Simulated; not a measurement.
# Sb2Ta2O8, PBE: a self-consistent calculation at fixed positions

Program: an electronic-structure code (development build), plane waves with its own PAW datasets. The cell is disordered. It was generated, and needn't be a real material.

## Input

Lengths are in Å, energies in eV and positions fractional. Keys for the starting density, mixing and convergence are left out.

```yaml
crystal:
  lattice:
    - [4.634141, -0.527001, 0.260293]
    - [-0.001875, 6.217178, 0.109173]
    - [0.469031, 0.425726, 5.928607]
  atoms:
    - { symbol: Sb, position: [0.156212, 0.839624, 0.103704] }
    - { symbol: Sb, position: [0.832411, 0.476291, 0.395093] }
    - { symbol: Ta, position: [0.608357, 0.539827, 0.928565] }
    - { symbol: Ta, position: [0.999966, 0.091602, 0.685113] }
    - { symbol: O, position: [0.066766, 0.35434, 0.007679] }
    - { symbol: O, position: [0.777728, 0.851866, 0.406079] }
    - { symbol: O, position: [0.435109, 0.985169, 0.417353] }
    - { symbol: O, position: [0.148339, 0.651778, 0.745327] }
    - { symbol: O, position: [0.916048, 0.131102, 0.253199] }
    - { symbol: O, position: [0.344771, 0.451068, 0.583797] }
    - { symbol: O, position: [0.649263, 0.003364, 0.065434] }
    - { symbol: O, position: [0.438325, 0.684618, 0.359399] }
kpoints:
  mp_grid: { grid: [4, 3, 3], shift: [0.5, 0.5, 0.0] }
magnetization:
  spin_polarized: false
scf:
  occupations: { method: fermi_dirac }
  lower_state_search: "off"
hamiltonian:
  pseudopotentials: { kind: paw }
  xc: pbe
basis:
  ecutwfc: 420
```

## Result

- Free energy: -37344.6057 eV per cell, -3112.0505 eV per atom (its zero depends on the PAW datasets)
- Energy extrapolated to zero smearing: -37344.4370 eV per cell
- Valence electrons: 104
- k-points at the start of the run: 18
- Spin: not polarised

Electrons near each atom are the smooth valence density's integral over a sphere (radii in Å: Sb 1.40, Ta 1.40, O 0.95). The spheres may overlap, only waves up to 11 Å⁻¹ are summed, and the values aren't ionic charges.

| Atom | Electrons |
|---|---|
| Sb 1 | 12.93 |
| Sb 2 | 12.93 |
| Ta 3 | 10.54 |
| Ta 4 | 10.50 |
| O 5 | 5.39 |
| O 6 | 5.45 |
| O 7 | 5.34 |
| O 8 | 5.38 |
| O 9 | 5.38 |
| O 10 | 5.42 |
| O 11 | 5.38 |
| O 12 | 5.41 |

Long-wave Fourier components of the smooth valence density, as its integral over the cell times exp(-iG·r), in electrons:

| h k l | d, Å | Re | Im |
|---|---|---|---|
| 0 1 0 | 6.145 | -3.08 | 10.1 |
| 0 0 1 | 5.883 | -1.99 | -11.0 |
| 1 0 0 | 4.598 | 11.8 | 3.43 |
| 0 1 1 | 4.490 | 9.89 | -4.14 |
| 0 1 -1 | 4.044 | -3.58 | 9.96 |
| 1 -1 0 | 3.924 | -0.95 | 5.21 |
| 1 0 1 | 3.890 | 10.2 | -3.67 |
| 1 1 0 | 3.479 | 13.2 | -11.7 |
| 1 0 -1 | 3.404 | -5.92 | -6.40 |
| 1 -1 1 | 3.342 | -4.59 | 8.15 |
| 1 1 1 | 3.234 | 0.29 | 5.87 |
| 1 -1 -1 | 3.192 | 1.79 | -13.9 |
| 0 2 0 | 3.073 | 18.3 | 1.44 |
| 0 0 2 | 2.942 | 7.88 | 4.72 |

This state isn't known to be the ground state.
